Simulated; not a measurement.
# HfNi2Sn, HSE06: a self-consistent calculation at fixed positions

Program: an electronic-structure code (development build), plane waves with its own PAW datasets. The cell is strained, with displaced atoms. It was generated, and needn't be a real material.

## Input

Lengths are in Å, energies in eV and positions fractional. Keys for the starting density, mixing and convergence are left out.

```yaml
crystal:
  lattice:
    - [0.015427, 3.179293, 3.205421]
    - [3.255972, -0.016204, 3.237052]
    - [3.225597, 3.180549, 0.01417]
  atoms:
    - { symbol: Hf, position: [0.519968, 0.434393, 0.549751] }
    - { symbol: Ni, position: [0.249155, 0.346666, 0.181959] }
    - { symbol: Ni, position: [0.644541, 0.80269, 0.770458] }
    - { symbol: Sn, position: [0.071797, 0.926152, 0.048928] }
kpoints:
  mp_grid: { grid: [3, 3, 3], shift: [0, 0, 0] }
magnetization:
  spin_polarized: false
scf:
  occupations: { method: fermi_dirac }
hamiltonian:
  pseudopotentials: { kind: paw }
  xc: hse06
basis:
  ecutwfc: 420
```

## Result

The hybrid ran on the mesh above. Its free energy and density were then corrected to a 5×5×5 mesh, by adding the change that a PBE run showed between the two meshes.

- Free energy: -33425.0360 eV per cell, -8356.2590 eV per atom (its zero depends on the PAW datasets)
- Valence electrons: 76
- k-points at the start of the run: 14
- Spin: not polarised

Electrons near each atom are the smooth valence density's integral over a sphere (radii in Å: Hf 1.40, Ni 1.38, Sn 1.40). The spheres may overlap, only waves up to 11 Å⁻¹ are summed, and the values aren't ionic charges.

| Atom | Electrons |
|---|---|
| Hf 1 | 23.99 |
| Ni 2 | 18.06 |
| Ni 3 | 18.11 |
| Sn 4 | 12.74 |

Long-wave Fourier components of the smooth valence density, as the integral over the cell of the density times exp(-iG·r), in electrons:

| h k l | d, Å | Re | Im |
|---|---|---|---|
| 0 1 0 | 3.738 | -13.1 | -1.71 |
| 1 1 1 | 3.713 | -4.72 | -2.21 |
| 0 0 1 | 3.692 | -1.28 | 4.35 |
| 1 0 0 | 3.690 | -19.9 | -4.90 |
| 0 1 1 | 3.233 | -0.05 | 12.1 |
| 1 1 0 | 3.214 | 0.93 | 8.69 |
| 1 0 1 | 3.188 | -2.38 | -26.8 |
| 1 2 1 | 2.296 | 38.9 | -3.47 |
| 1 -1 0 | 2.275 | 31.4 | 4.53 |
| 0 1 -1 | 2.269 | 31.9 | 1.04 |
| 1 1 2 | 2.265 | 40.8 | -4.23 |
| 1 0 -1 | 2.263 | 38.2 | 5.20 |
| 2 1 1 | 2.257 | 37.0 | 0.69 |
| 0 2 1 | 1.957 | -6.31 | -2.80 |

This state isn't known to be the ground state. Spin polarisation was switched off, and a magnetic state may lie much lower.
